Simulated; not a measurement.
# Rh6Ta2, r2SCAN +U: a self-consistent calculation at fixed positions

Program: an electronic-structure code (development build), plane waves with its own PAW datasets. The cell is strained, with displaced atoms. It was generated, and needn't be a real material.

## Input

Lengths are in Å, energies in eV and positions fractional. Keys for the starting density, mixing and convergence are left out.

```yaml
crystal:
  lattice:
    - [7.700395, -0.028235, 0.070478]
    - [-0.014117, 3.892481, -0.026363]
    - [0.035239, -0.026363, 3.846844]
  atoms:
    - { symbol: Rh, position: [0.986223, 0.489422, 0.515753] }
    - { symbol: Rh, position: [0.507004, 0.486818, 0.505666] }
    - { symbol: Rh, position: [0.248685, 0.030924, 0.490513] }
    - { symbol: Rh, position: [0.746873, 0.014372, 0.500503] }
    - { symbol: Rh, position: [0.242759, 0.489988, 0.971392] }
    - { symbol: Rh, position: [0.737794, 0.484413, 0.007471] }
    - { symbol: Ta, position: [0.003789, 0.023244, 0.006011] }
    - { symbol: Ta, position: [0.495021, 0.985183, 0.006338] }
kpoints:
  mp_grid: { grid: [3, 5, 5], shift: [0.0, 0.5, 0.5] }
magnetization:
  spin_polarized: false
scf:
  occupations: { method: fermi_dirac }
  lower_state_search: "off"
hamiltonian:
  pseudopotentials: { kind: paw }
  xc: r2scan
  hubbard:
    projectors: all-electron-ortho-atomic
    sites: [{ species: Rh, l: d, u_eff: 1.64 }]
basis:
  ecutwfc: 500
```

## Result

- Free energy: -58377.9273 eV per cell, -7297.2409 eV per atom (its zero depends on the PAW datasets)
- Energy extrapolated to zero smearing: -58377.8525 eV per cell
- Valence electrons: 128
- k-points at the start of the run: 38
- Spin: not polarised

Electrons near each atom are the smooth valence density's integral over a sphere (radii in Å: Rh 1.40, Ta 1.40). The spheres may overlap, only waves up to 11 Å⁻¹ are summed, and the values aren't ionic charges.

| Atom | Electrons |
|---|---|
| Rh 1 | 16.59 |
| Rh 2 | 16.62 |
| Rh 3 | 16.60 |
| Rh 4 | 16.62 |
| Rh 5 | 16.60 |
| Rh 6 | 16.63 |
| Ta 7 | 11.25 |
| Ta 8 | 11.25 |

Eigenvalues of the Hubbard occupation matrices (for one spin):

- Rh 1 4d: 0.77 0.77 0.83 0.87 0.91
- Rh 2 4d: 0.76 0.77 0.82 0.87 0.91
- Rh 3 4d: 0.77 0.78 0.82 0.86 0.91
- Rh 4 4d: 0.76 0.77 0.83 0.87 0.91
- Rh 5 4d: 0.77 0.78 0.82 0.86 0.91
- Rh 6 4d: 0.76 0.76 0.83 0.87 0.91

Long-wave Fourier components of the smooth valence density, as its integral over the cell times exp(-iG·r), in electrons:

| h k l | d, Å | Re | Im |
|---|---|---|---|
| 1 0 0 | 7.699 | -0.71 | 1.39 |
| 0 1 0 | 3.892 | -9.14 | -8.06 |
| 2 0 0 | 3.850 | -8.93 | -2.64 |
| 0 0 1 | 3.846 | -9.02 | 2.01 |
| 1 -1 0 | 3.483 | 0.90 | -0.15 |
| 1 0 1 | 3.466 | 1.63 | -0.92 |
| 1 1 0 | 3.464 | -0.50 | -3.30 |
| 1 0 -1 | 3.416 | -1.94 | -2.70 |
| 0 1 -1 | 2.754 | -7.98 | 6.01 |
| 2 -1 0 | 2.747 | -7.76 | -1.47 |
| 2 0 1 | 2.746 | -7.74 | -2.48 |
| 2 1 0 | 2.727 | -8.34 | 3.66 |
| 0 1 1 | 2.717 | -7.87 | -1.27 |
| 2 0 -1 | 2.696 | -7.59 | -2.71 |

This state isn't known to be the ground state.
